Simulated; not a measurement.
# CrNaK2F6, PBEsol +U: a self-consistent calculation at fixed positions

Program: an electronic-structure code (development build), plane waves with its own PAW datasets. The cell is a known structure type with other elements put in, at an estimated volume. It was generated, and needn't be a real material.

## Input

Lengths are in Å, energies in eV and positions fractional. Keys for the starting density, mixing and convergence are left out.

```yaml
crystal:
  lattice:
    - [0.0, 4.23580716, 4.23580716]
    - [4.23580716, 0.0, 4.23580716]
    - [4.23580716, 4.23580716, 0.0]
  atoms:
    - { symbol: Cr, position: [0.0, 0.0, 0.0], spin: 3.0 }
    - { symbol: Na, position: [0.5, 0.5, 0.5] }
    - { symbol: K, position: [0.25, 0.25, 0.25] }
    - { symbol: K, position: [0.75, 0.75, 0.75] }
    - { symbol: F, position: [0.772675303, 0.227324697, 0.227324697] }
    - { symbol: F, position: [0.227324697, 0.772675303, 0.772675303] }
    - { symbol: F, position: [0.227324697, 0.772675303, 0.227324697] }
    - { symbol: F, position: [0.772675303, 0.227324697, 0.772675303] }
    - { symbol: F, position: [0.227324697, 0.227324697, 0.772675303] }
    - { symbol: F, position: [0.772675303, 0.772675303, 0.227324697] }
kpoints:
  mp_grid: { grid: [4, 4, 4], shift: [0.0, 0.0, 0.0] }
magnetization:
  spin_polarized: true
scf:
  occupations: { method: fermi_dirac, width: 0.0375 }
hamiltonian:
  pseudopotentials: { kind: paw }
  xc: pbesol
  hubbard:
    projectors: all-electron-ortho-atomic
    sites: [{ species: Cr, l: d, u_eff: 6.24 }]
basis:
  ecutwfc: 420
```

## Result

- Free energy: -12667.9785 eV per cell, -1266.7978 eV per atom (its zero depends on the PAW datasets)
- Energy extrapolated to zero smearing: -12667.9785 eV per cell
- Valence electrons: 83
- k-points at the start of the run: 8
- Spin: collinear
- Total spin moment of the cell: about 3.0 μB

Electrons near each atom are the smooth valence density's integral over a sphere (radii in Å: Cr 1.40, Na 1.40, K 1.40, F 0.96). The spheres may overlap, only waves up to 11 Å⁻¹ are summed, and the values aren't ionic charges. The spin moments are the program's own, from other spheres that don't overlap.

| Atom | Electrons | Spin moment, μB |
|---|---|---|
| Cr 1 | 14.14 | 2.44 |
| Na 2 | 8.38 | 0.00 |
| K 3 | 7.80 | 0.00 |
| K 4 | 7.80 | 0.00 |
| F 5 | 6.72 | -0.01 |
| F 6 | 6.72 | -0.01 |
| F 7 | 6.72 | -0.01 |
| F 8 | 6.72 | -0.01 |
| F 9 | 6.72 | -0.01 |
| F 10 | 6.72 | -0.01 |

Eigenvalues of the Hubbard occupation matrices (spin up; spin down):

- Cr 1 3d: 0.25 0.25 0.98 0.98 0.98; 0.07 0.07 0.07 0.18 0.18

Long-wave Fourier components of the smooth valence density, as its integral over the cell times exp(-iG·r), in electrons:

| h k l | d, Å | Re | Im |
|---|---|---|---|
| 0 0 1 | 4.891 | 9.25 | 0.00 |
| 0 1 0 | 4.891 | 9.25 | 0.00 |
| 1 0 0 | 4.891 | 9.25 | 0.00 |
| 1 1 1 | 4.891 | 9.25 | 0.00 |
| 0 1 1 | 4.236 | 18.6 | 0.00 |
| 1 0 1 | 4.236 | 18.6 | 0.00 |
| 1 1 0 | 4.236 | 18.6 | 0.00 |
| 0 1 -1 | 2.995 | 15.7 | 0.00 |
| 1 0 -1 | 2.995 | 15.7 | 0.00 |
| 1 1 2 | 2.995 | 15.7 | 0.00 |
| 1 2 1 | 2.995 | 15.7 | 0.00 |
| 1 -1 0 | 2.995 | 15.7 | 0.00 |
| 2 1 1 | 2.995 | 15.7 | 0.00 |
| 0 1 2 | 2.554 | 0.69 | 0.00 |

This state isn't known to be the ground state.
